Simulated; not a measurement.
# Ru6Pr3Ge6, PBEsol: a self-consistent calculation at fixed positions

Program: an electronic-structure code (development build), plane waves with its own PAW datasets. The cell is a slab in vacuum. It was generated, and needn't be a real material.

## Input

Lengths are in Å, energies in eV and positions fractional. Keys for the starting density, mixing and convergence are left out.

```yaml
crystal:
  lattice:
    - [5.967227, 0.0, 0.0]
    - [1.597578, 3.950376, 0.0]
    - [0.0, 0.0, 27.96439138]
  atoms:
    - { symbol: Ru, position: [0.549116, 0.706351, 0.30395798] }
    - { symbol: Ru, position: [0.815597, 0.596271, 0.45685968] }
    - { symbol: Ru, position: [0.097184, 0.373058, 0.58667743] }
    - { symbol: Ru, position: [0.741255, 0.083112, 0.37670225] }
    - { symbol: Ru, position: [0.020095, 0.056862, 0.51441005] }
    - { symbol: Ru, position: [0.335364, 0.833216, 0.66167964] }
    - { symbol: Pr, position: [0.280913, 0.860096, 0.40240797] }
    - { symbol: Pr, position: [0.613158, 0.682579, 0.55429599] }
    - { symbol: Pr, position: [0.902179, 0.48733, 0.69604202] }
    - { symbol: Ge, position: [0.341222, 0.246275, 0.3199155] }
    - { symbol: Ge, position: [0.592591, 0.217312, 0.45915205] }
    - { symbol: Ge, position: [0.922661, 0.979409, 0.61516963] }
    - { symbol: Ge, position: [0.905454, 0.579279, 0.36651011] }
    - { symbol: Ge, position: [0.230851, 0.399567, 0.50189634] }
    - { symbol: Ge, position: [0.523811, 0.229851, 0.65274822] }
kpoints:
  mp_grid: { grid: [3, 5, 1], shift: [0.5, 0.0, 0.0] }
magnetization:
  spin_polarized: false
scf:
  occupations: { method: fermi_dirac, width: 0.0149 }
  lower_state_search: "off"
hamiltonian:
  pseudopotentials: { kind: paw }
  xc: pbesol
efield:
  axis: 3
  dipole_correction: true
basis:
  ecutwfc: 420
```

## Result

- Free energy: -80940.5250 eV per cell, -5396.0350 eV per atom (its zero depends on the PAW datasets)
- Energy extrapolated to zero smearing: -80940.4988 eV per cell
- Valence electrons: 219
- k-points at the start of the run: 8
- Spin: not polarised

Electrons near each atom are the smooth valence density's integral over a sphere (radii in Å: Ru 1.40, Pr 1.40, Ge 1.40). The spheres may overlap, only waves up to 11 Å⁻¹ are summed, and the values aren't ionic charges.

| Atom | Electrons |
|---|---|
| Ru 1 | 15.02 |
| Ru 2 | 15.24 |
| Ru 3 | 15.23 |
| Ru 4 | 15.51 |
| Ru 5 | 15.19 |
| Ru 6 | 15.10 |
| Pr 7 | 10.40 |
| Pr 8 | 10.40 |
| Pr 9 | 10.40 |
| Ge 10 | 13.16 |
| Ge 11 | 13.41 |
| Ge 12 | 13.28 |
| Ge 13 | 13.78 |
| Ge 14 | 13.45 |
| Ge 15 | 13.23 |

Long-wave Fourier components of the smooth valence density, as its integral over the cell times exp(-iG·r), in electrons:

| h k l | d, Å | Re | Im |
|---|---|---|---|
| 0 0 1 | 27.964 | -158 | -3.88 |
| 0 0 2 | 13.982 | 33.8 | 2.90 |
| 0 0 3 | 9.322 | 42.6 | 0.30 |
| 0 0 4 | 6.991 | -29.9 | 0.97 |
| 0 0 5 | 5.593 | -19.6 | -7.24 |
| 1 0 0 | 5.532 | 1.48 | 9.96 |
| 1 0 1 | 5.427 | -0.17 | 7.96 |
| 1 0 -1 | 5.427 | -21.0 | -25.0 |
| 1 0 2 | 5.144 | 6.06 | -8.61 |
| 1 0 -2 | 5.144 | 43.5 | 18.3 |
| 1 0 3 | 4.757 | -1.22 | 1.97 |
| 1 0 -3 | 4.757 | -41.9 | -0.55 |
| 0 0 6 | 4.661 | 39.8 | 10.8 |
| 1 0 4 | 4.338 | -14.4 | -12.1 |

This state isn't known to be the ground state.
